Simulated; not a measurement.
# Pd3Cm, PBE: a self-consistent calculation at fixed positions

Program: an electronic-structure code (development build), plane waves with its own PAW datasets. The cell is strained, with displaced atoms. It was generated, and needn't be a real material.

## Input

Lengths are in Å, energies in eV and positions fractional. Keys for the starting density, mixing and convergence are left out.

```yaml
crystal:
  lattice:
    - [4.280117, -0.034097, -0.019265]
    - [-0.034097, 4.225289, -0.013706]
    - [-0.019265, -0.013706, 4.239609]
  atoms:
    - { symbol: Pd, position: [0.003347, 0.512024, 0.524754] }
    - { symbol: Pd, position: [0.524677, 0.970163, 0.505489] }
    - { symbol: Pd, position: [0.491763, 0.476031, 0.984315] }
    - { symbol: Cm, position: [0.002483, 0.98205, 0.995187] }
kpoints:
  mp_grid: { grid: [4, 4, 4], shift: [0.5, 0.0, 0.0] }
magnetization:
  spin_polarized: false
scf:
  occupations: { method: fermi_dirac }
  lower_state_search: "off"
hamiltonian:
  pseudopotentials: { kind: paw }
  xc: pbe
basis:
  ecutwfc: 420
```

## Result

- Free energy: -37110.8415 eV per cell, -9277.7104 eV per atom (its zero depends on the PAW datasets)
- Energy extrapolated to zero smearing: -37110.4361 eV per cell
- Valence electrons: 72
- k-points at the start of the run: 32
- Spin: not polarised

Electrons near each atom are the smooth valence density's integral over a sphere (radii in Å: Pd 1.40, Cm 1.40). The spheres may overlap, only waves up to 11 Å⁻¹ are summed, and the values aren't ionic charges.

| Atom | Electrons |
|---|---|
| Pd 1 | 17.22 |
| Pd 2 | 17.20 |
| Pd 3 | 17.20 |
| Cm 4 | 15.53 |

Long-wave Fourier components of the smooth valence density, as its integral over the cell times exp(-iG·r), in electrons:

| h k l | d, Å | Re | Im |
|---|---|---|---|
| 1 0 0 | 4.280 | -1.46 | 0.98 |
| 0 0 1 | 4.239 | -1.55 | 4.53 |
| 0 1 0 | 4.225 | -1.79 | 3.04 |
| 1 -1 0 | 3.031 | -1.48 | 0.90 |
| 1 0 -1 | 3.026 | -2.02 | -2.90 |
| 0 1 -1 | 3.002 | -1.81 | -1.46 |
| 1 0 1 | 2.998 | -1.95 | -1.74 |
| 0 1 1 | 2.983 | -1.97 | -5.92 |
| 1 1 0 | 2.983 | -2.28 | 4.03 |
| 1 -1 -1 | 2.468 | 35.7 | -4.00 |
| 1 -1 1 | 2.464 | 35.8 | -5.29 |
| 1 1 -1 | 2.452 | 36.3 | 2.71 |
| 1 1 1 | 2.427 | 35.1 | 1.35 |
| 2 0 0 | 2.140 | 30.1 | -2.18 |

This state isn't known to be the ground state.
